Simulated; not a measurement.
# Ga4La2, r2SCAN: a self-consistent calculation at fixed positions

Program: an electronic-structure code (development build), plane waves with its own PAW datasets. The cell is a known structure type with other elements put in, at an estimated volume. It was generated, and needn't be a real material.

## Input

Lengths are in Å, energies in eV and positions fractional. Keys for the starting density, mixing and convergence are left out.

```yaml
crystal:
  lattice:
    - [0.0, 4.406798, 0.0]
    - [4.406798, 0.0, 0.0]
    - [2.203399, 2.203399, -7.077024]
  atoms:
    - { symbol: Ga, position: [0.416, 0.416, 0.168] }
    - { symbol: Ga, position: [0.166, 0.666, 0.668] }
    - { symbol: Ga, position: [0.334, 0.834, 0.332] }
    - { symbol: Ga, position: [0.584, 0.584, 0.832] }
    - { symbol: La, position: [0.0, 0.0, 0.0] }
    - { symbol: La, position: [0.75, 0.25, 0.5] }
kpoints:
  mp_grid: { grid: [4, 4, 3], shift: [0.0, 0.0, 0.0] }
magnetization:
  spin_polarized: false
scf:
  occupations: { method: gaussian, width: 0.0205 }
  lower_state_search: "off"
hamiltonian:
  pseudopotentials: { kind: paw }
  xc: r2scan
basis:
  ecutwfc: 500
```

## Result

- Free energy: -27694.9639 eV per cell, -4615.8273 eV per atom (its zero depends on the PAW datasets)
- Energy extrapolated to zero smearing: -27694.9632 eV per cell
- Valence electrons: 74
- k-points at the start of the run: 17
- Spin: not polarised

Electrons near each atom are the smooth valence density's integral over a sphere (radii in Å: Ga 1.40, La 1.40). The spheres may overlap, only waves up to 11 Å⁻¹ are summed, and the values aren't ionic charges.

| Atom | Electrons |
|---|---|
| Ga 1 | 12.28 |
| Ga 2 | 12.28 |
| Ga 3 | 12.28 |
| Ga 4 | 12.28 |
| La 5 | 8.16 |
| La 6 | 8.16 |

Long-wave Fourier components of the smooth valence density, as its integral over the cell times exp(-iG·r), in electrons:

| h k l | d, Å | Re | Im |
|---|---|---|---|
| 0 1 0 | 4.208 | -12.1 | 12.1 |
| 0 1 1 | 4.208 | -12.1 | -12.1 |
| 1 0 0 | 4.208 | -12.1 | -12.1 |
| 1 0 1 | 4.208 | -12.1 | 12.1 |
| 0 0 2 | 3.538 | -10.4 | 0.00 |
| 0 1 2 | 3.220 | 4.60 | -4.60 |
| 0 1 -1 | 3.220 | 4.60 | 4.60 |
| 1 0 2 | 3.220 | 4.60 | 4.60 |
| 1 0 -1 | 3.220 | 4.60 | -4.60 |
| 1 1 0 | 2.852 | 24.7 | 0.00 |
| 1 1 2 | 2.852 | 24.7 | 0.00 |
| 1 -1 1 | 2.852 | 24.7 | 0.00 |
| 1 -1 -1 | 2.852 | 24.7 | 0.00 |
| 0 1 3 | 2.382 | 16.2 | 16.2 |

This state isn't known to be the ground state.
